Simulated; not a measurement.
# ClI2NLi6, PBEsol: a self-consistent calculation at fixed positions

Program: an electronic-structure code (development build), plane waves with its own PAW datasets. The cell is a known structure type with other elements put in, at an estimated volume. It was generated, and needn't be a real material.

## Input

Lengths are in Å, energies in eV and positions fractional. Keys for the starting density, mixing and convergence are left out.

```yaml
crystal:
  lattice:
    - [0.0, 4.657468, 4.657468]
    - [4.657468, 0.0, 4.657468]
    - [4.657468, 4.657468, 0.0]
  atoms:
    - { symbol: Cl, position: [0.0, 0.0, 0.0] }
    - { symbol: I, position: [0.75, 0.75, 0.75] }
    - { symbol: I, position: [0.25, 0.25, 0.25] }
    - { symbol: "N", position: [0.5, 0.5, 0.5] }
    - { symbol: Li, position: [0.6834, 0.3166, 0.6834] }
    - { symbol: Li, position: [0.6834, 0.3166, 0.3166] }
    - { symbol: Li, position: [0.3166, 0.6834, 0.3166] }
    - { symbol: Li, position: [0.3166, 0.6834, 0.6834] }
    - { symbol: Li, position: [0.6834, 0.6834, 0.3166] }
    - { symbol: Li, position: [0.3166, 0.3166, 0.6834] }
kpoints:
  mp_grid: { grid: [4, 4, 4], shift: [0.0, 0.0, 0.0] }
magnetization:
  spin_polarized: false
scf:
  occupations: { method: fermi_dirac }
  lower_state_search: "off"
hamiltonian:
  pseudopotentials: { kind: paw }
  xc: pbesol
basis:
  ecutwfc: 420
```

## Result

- Free energy: -17530.3617 eV per cell, -1753.0362 eV per atom (its zero depends on the PAW datasets)
- Energy extrapolated to zero smearing: -17530.3617 eV per cell
- Valence electrons: 64
- k-points at the start of the run: 8
- Spin: not polarised

Electrons near each atom are the smooth valence density's integral over a sphere (radii in Å: Cl 1.28, I 1.40, N 1.02, Li 1.40). The spheres may overlap, only waves up to 11 Å⁻¹ are summed, and the values aren't ionic charges.

| Atom | Electrons |
|---|---|
| Cl 1 | 6.15 |
| I 2 | 15.08 |
| I 3 | 15.08 |
| N 4 | 5.13 |
| Li 5 | 3.44 |
| Li 6 | 3.44 |
| Li 7 | 3.44 |
| Li 8 | 3.44 |
| Li 9 | 3.44 |
| Li 10 | 3.44 |

Long-wave Fourier components of the smooth valence density, as its integral over the cell times exp(-iG·r), in electrons:

| h k l | d, Å | Re | Im |
|---|---|---|---|
| 0 0 1 | 5.378 | -4.96 | 0.00 |
| 0 1 0 | 5.378 | -4.96 | 0.00 |
| 1 0 0 | 5.378 | -4.96 | 0.00 |
| 1 1 1 | 5.378 | -4.96 | 0.00 |
| 0 1 1 | 4.657 | -10.8 | 0.00 |
| 1 0 1 | 4.657 | -10.8 | 0.00 |
| 1 1 0 | 4.657 | -10.8 | 0.00 |
| 1 2 1 | 3.293 | 28.7 | 0.00 |
| 2 1 1 | 3.293 | 28.7 | 0.00 |
| 0 1 -1 | 3.293 | 28.7 | 0.00 |
| 1 0 -1 | 3.293 | 28.7 | 0.00 |
| 1 1 2 | 3.293 | 28.7 | 0.00 |
| 1 -1 0 | 3.293 | 28.7 | 0.00 |
| 0 1 2 | 2.809 | 0.13 | 0.00 |

This state isn't known to be the ground state.
